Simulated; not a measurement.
# AlPF4, r2SCAN: a self-consistent calculation at fixed positions

Program: an electronic-structure code (development build), plane waves with its own PAW datasets. The cell is a known structure type with other elements put in, at an estimated volume. It was generated, and needn't be a real material.

## Input

Lengths are in Å, energies in eV and positions fractional. Keys for the starting density, mixing and convergence are left out.

```yaml
crystal:
  lattice:
    - [-2.542382, 2.542382, 3.459736]
    - [2.542382, -2.542382, 3.459736]
    - [2.542382, 2.542382, -3.459736]
  atoms:
    - { symbol: Al, position: [0.0, 0.0, 0.0] }
    - { symbol: P, position: [0.25, 0.75, 0.5] }
    - { symbol: F, position: [0.368, 0.3899, 0.4979] }
    - { symbol: F, position: [0.6101, 0.108, 0.9781] }
    - { symbol: F, position: [0.892, 0.8701, 0.5021] }
    - { symbol: F, position: [0.1299, 0.632, 0.0219] }
kpoints:
  mp_grid: { grid: [5, 5, 5], shift: [0.0, 0.0, 0.0] }
magnetization:
  spin_polarized: false
scf:
  occupations: { method: methfessel_paxton, width: 0.0241 }
  lower_state_search: "off"
hamiltonian:
  pseudopotentials: { kind: paw }
  xc: r2scan
basis:
  ecutwfc: 500
```

## Result

- Free energy: -4535.1822 eV per cell, -755.8637 eV per atom (its zero depends on the PAW datasets)
- Energy extrapolated to zero smearing: -4535.1821 eV per cell
- Valence electrons: 36
- k-points at the start of the run: 21
- Spin: not polarised

Electrons near each atom are the smooth valence density's integral over a sphere (radii in Å: Al 1.40, P 1.39, F 0.96). The spheres may overlap, only waves up to 11 Å⁻¹ are summed, and the values aren't ionic charges.

| Atom | Electrons |
|---|---|
| Al 1 | 2.12 |
| P 2 | 4.90 |
| F 3 | 6.73 |
| F 4 | 6.73 |
| F 5 | 6.73 |
| F 6 | 6.73 |

Long-wave Fourier components of the smooth valence density, as its integral over the cell times exp(-iG·r), in electrons:

| h k l | d, Å | Re | Im |
|---|---|---|---|
| 0 1 0 | 4.097 | 1.02 | 3.83 |
| 0 1 -1 | 4.097 | 1.02 | -3.83 |
| 1 0 0 | 4.097 | 1.02 | -3.83 |
| 1 0 -1 | 4.097 | 1.02 | 3.83 |
| 0 0 1 | 3.595 | -1.79 | 0.00 |
| 1 -1 0 | 3.595 | -1.79 | 0.00 |
| 1 1 -1 | 3.460 | -2.71 | 0.00 |
| 1 -1 1 | 2.542 | -18.3 | 0.00 |
| 1 -1 -1 | 2.542 | -18.3 | 0.00 |
| 0 2 -1 | 2.493 | 1.05 | -19.3 |
| 1 1 0 | 2.493 | 1.05 | 19.3 |
| 1 1 -2 | 2.493 | 1.05 | 19.3 |
| 2 0 -1 | 2.493 | 1.05 | -19.3 |
| 0 1 1 | 2.160 | 1.49 | 0.50 |

This state isn't known to be the ground state.
